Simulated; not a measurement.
# Zn2Te2, PBE: a self-consistent calculation at fixed positions

Program: an electronic-structure code (development build), plane waves with its own PAW datasets. The cell is disordered. It was generated, and needn't be a real material.

## Input

Lengths are in Å, energies in eV and positions fractional. Keys for the starting density, mixing and convergence are left out.

```yaml
crystal:
  lattice:
    - [4.814008, -0.39489, 0.699049]
    - [0.215294, 4.510463, 1.111074]
    - [-0.308253, -1.150326, 5.622943]
  atoms:
    - { symbol: Zn, position: [0.617148, 0.805141, 0.785542] }
    - { symbol: Zn, position: [0.139354, 0.735388, 0.430601] }
    - { symbol: Te, position: [0.596924, 0.239525, 0.325749] }
    - { symbol: Te, position: [0.160092, 0.300889, 0.892899] }
kpoints:
  mp_grid: { grid: [4, 4, 3], shift: [0.5, 0.5, 0.5] }
magnetization:
  spin_polarized: false
scf:
  occupations: { method: fermi_dirac }
  lower_state_search: "off"
hamiltonian:
  pseudopotentials: { kind: paw }
  xc: pbe
basis:
  ecutwfc: 420
```

## Result

- Free energy: -20596.3603 eV per cell, -5149.0901 eV per atom (its zero depends on the PAW datasets)
- Energy extrapolated to zero smearing: -20596.3139 eV per cell
- Valence electrons: 56
- k-points at the start of the run: 24
- Spin: not polarised

Electrons near each atom are the smooth valence density's integral over a sphere (radii in Å: Zn 1.40, Te 1.40). The spheres may overlap, only waves up to 11 Å⁻¹ are summed, and the values aren't ionic charges.

| Atom | Electrons |
|---|---|
| Zn 1 | 10.77 |
| Zn 2 | 10.77 |
| Te 3 | 13.87 |
| Te 4 | 13.87 |

Long-wave Fourier components of the smooth valence density, as the integral over the cell of the density times exp(-iG·r), in electrons:

| h k l | d, Å | Re | Im |
|---|---|---|---|
| 0 0 1 | 5.713 | -2.92 | 2.30 |
| 1 0 0 | 4.854 | -4.64 | -4.44 |
| 0 1 0 | 4.647 | -0.60 | -4.74 |
| 1 0 1 | 3.904 | 4.44 | 0.18 |
| 0 1 1 | 3.672 | -9.36 | -8.88 |
| 0 1 -1 | 3.541 | 6.15 | -9.98 |
| 1 0 -1 | 3.524 | -0.43 | -4.42 |
| 1 -1 0 | 3.361 | -3.85 | 3.11 |
| 1 1 0 | 3.353 | -6.20 | 8.39 |
| 1 1 1 | 3.024 | -1.44 | -31.4 |
| 1 -1 1 | 2.955 | -6.21 | 29.5 |
| 0 0 2 | 2.856 | -5.31 | 25.8 |
| 1 -1 -1 | 2.842 | 33.3 | 0.12 |
| 1 1 -1 | 2.775 | -29.3 | 7.49 |

This state isn't known to be the ground state.
